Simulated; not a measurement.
# Li8Ho4, PBE: a self-consistent calculation at fixed positions

Program: an electronic-structure code (development build), plane waves with its own PAW datasets. The cell is disordered. It was generated, and needn't be a real material.

## Input

Lengths are in Å, energies in eV and positions fractional. Keys for the starting density, mixing and convergence are left out.

```yaml
crystal:
  lattice:
    - [5.682442, -0.132931, 0.104192]
    - [1.032355, 6.612527, 1.363267]
    - [-0.036282, 0.122148, 7.393435]
  atoms:
    - { symbol: Li, position: [0.509574, 0.071462, 0.860509] }
    - { symbol: Li, position: [0.05253, 0.845673, 0.466493] }
    - { symbol: Li, position: [0.386191, 0.303699, 0.106201] }
    - { symbol: Li, position: [0.408158, 0.520322, 0.344053] }
    - { symbol: Li, position: [0.252626, 0.180538, 0.436395] }
    - { symbol: Li, position: [0.850556, 0.281432, 0.270937] }
    - { symbol: Li, position: [0.151917, 0.662648, 0.059945] }
    - { symbol: Li, position: [0.449575, 0.851824, 0.629843] }
    - { symbol: Ho, position: [0.73134, 0.550484, 0.909072] }
    - { symbol: Ho, position: [0.244508, 0.468569, 0.71769] }
    - { symbol: Ho, position: [0.620327, 0.890939, 0.24743] }
    - { symbol: Ho, position: [0.012565, 0.038337, 0.787427] }
kpoints:
  mp_grid: { grid: [3, 3, 3], shift: [0.5, 0.0, 0.0] }
magnetization:
  spin_polarized: false
scf:
  occupations: { method: fermi_dirac }
  lower_state_search: "off"
hamiltonian:
  pseudopotentials: { kind: paw }
  xc: pbe
basis:
  ecutwfc: 420
```

## Result

- Free energy: -46901.0788 eV per cell, -3908.4232 eV per atom (its zero depends on the PAW datasets)
- Energy extrapolated to zero smearing: -46899.6388 eV per cell
- Valence electrons: 108
- k-points at the start of the run: 14
- Spin: not polarised

Electrons near each atom are the smooth valence density's integral over a sphere (radii in Å: Li 1.40, Ho 1.40). The spheres may overlap, only waves up to 11 Å⁻¹ are summed, and the values aren't ionic charges.

| Atom | Electrons |
|---|---|
| Li 1 | 2.77 |
| Li 2 | 2.70 |
| Li 3 | 2.81 |
| Li 4 | 2.68 |
| Li 5 | 2.74 |
| Li 6 | 2.54 |
| Li 7 | 2.70 |
| Li 8 | 2.81 |
| Ho 9 | 18.96 |
| Ho 10 | 19.02 |
| Ho 11 | 18.91 |
| Ho 12 | 18.94 |

Long-wave Fourier components of the smooth valence density, as its integral over the cell times exp(-iG·r), in electrons:

| h k l | d, Å | Re | Im |
|---|---|---|---|
| 0 0 1 | 7.221 | 14.5 | 23.4 |
| 0 1 0 | 6.612 | -2.33 | 7.83 |
| 1 0 0 | 5.634 | -0.31 | 3.79 |
| 0 1 1 | 5.501 | 3.08 | -14.9 |
| 1 1 0 | 4.600 | -7.33 | -1.30 |
| 1 0 -1 | 4.477 | -18.1 | -6.78 |
| 0 1 -1 | 4.426 | -19.3 | 19.2 |
| 1 0 1 | 4.408 | 19.2 | 42.7 |
| 1 1 1 | 4.144 | 0.66 | 8.40 |
| 1 -1 0 | 4.033 | 21.1 | 18.1 |
| 1 -1 -1 | 3.756 | -0.74 | -33.7 |
| 1 1 -1 | 3.659 | -1.33 | -31.9 |
| 0 0 2 | 3.611 | -34.0 | 15.4 |
| 0 1 2 | 3.501 | -16.2 | 1.29 |

This state isn't known to be the ground state.
